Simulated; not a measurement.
# Pr2S2, PBE +U: a self-consistent calculation at fixed positions

Program: an electronic-structure code (development build), plane waves with its own PAW datasets. The cell is a known structure type with other elements put in, at an estimated volume. It was generated, and needn't be a real material.

## Input

Lengths are in Å, energies in eV and positions fractional. Keys for the starting density, mixing and convergence are left out.

```yaml
crystal:
  lattice:
    - [2.82604, 5.65208, 2.82604]
    - [2.82604, 0.0, 2.82604]
    - [-2.82604, 0.0, 2.82604]
  atoms:
    - { symbol: Pr, position: [0.0, 0.5, 0.5], spin: 2.0 }
    - { symbol: Pr, position: [0.5, 0.5, 0.0], spin: 2.0 }
    - { symbol: S, position: [0.0, 0.0, 0.0] }
    - { symbol: S, position: [0.5, 0.0, 0.5] }
kpoints:
  mp_grid: { grid: [3, 6, 5], shift: [0.0, 0.0, 0.5] }
magnetization:
  spin_polarized: true
  magnetic_field: 7.25
scf:
  occupations: { method: fermi_dirac }
hamiltonian:
  pseudopotentials: { kind: paw }
  xc: pbe
  hubbard:
    projectors: all-electron-ortho-atomic
    sites: [{ species: Pr, l: f, u_eff: 3.29 }]
basis:
  ecutwfc: 420
```

## Result

- Free energy: -15680.4114 eV per cell, -3920.1028 eV per atom (its zero depends on the PAW datasets)
- Energy extrapolated to zero smearing: -15680.3784 eV per cell
- Valence electrons: 38
- k-points at the start of the run: 46 (the crystal's symmetry wasn't imposed)
- Spin: collinear
- Total spin moment of the cell: about 4.2 μB

Electrons near each atom are the smooth valence density's integral over a sphere (radii in Å: Pr 1.40, S 1.32). The spheres may overlap, only waves up to 11 Å⁻¹ are summed, and the values aren't ionic charges. The spin moments are the program's own, from other spheres that don't overlap.

| Atom | Electrons | Spin moment, μB |
|---|---|---|
| Pr 1 | 10.50 | 2.01 |
| Pr 2 | 10.50 | 2.01 |
| S 3 | 5.52 | -0.02 |
| S 4 | 5.52 | -0.02 |

Long-wave Fourier components of the smooth valence density, as its integral over the cell times exp(-iG·r), in electrons:

| h k l | d, Å | Re | Im |
|---|---|---|---|
| 1 0 -1 | 3.263 | -6.45 | 0.00 |
| 2 1 0 | 3.263 | -6.45 | 0.00 |
| 0 1 0 | 3.263 | -6.44 | 0.00 |
| 1 0 1 | 3.263 | -6.45 | 0.00 |
| 1 1 1 | 2.826 | 15.0 | 0.00 |
| 1 1 -1 | 2.826 | 15.0 | 0.00 |
| 2 0 0 | 2.826 | 15.0 | 0.00 |
| 2 1 1 | 2.528 | -0.03 | 0.00 |
| 2 1 -1 | 2.528 | 0.03 | 0.00 |
| 0 0 2 | 1.998 | 6.37 | 0.00 |
| 1 -1 -1 | 1.998 | 6.42 | 0.00 |
| 2 2 0 | 1.998 | 6.37 | 0.00 |
| 3 1 1 | 1.998 | 6.46 | 0.00 |
| 3 1 -1 | 1.998 | 6.46 | 0.00 |

This state isn't known to be the ground state. An open f shell has many self-consistent states, and a run often ends in a higher one.
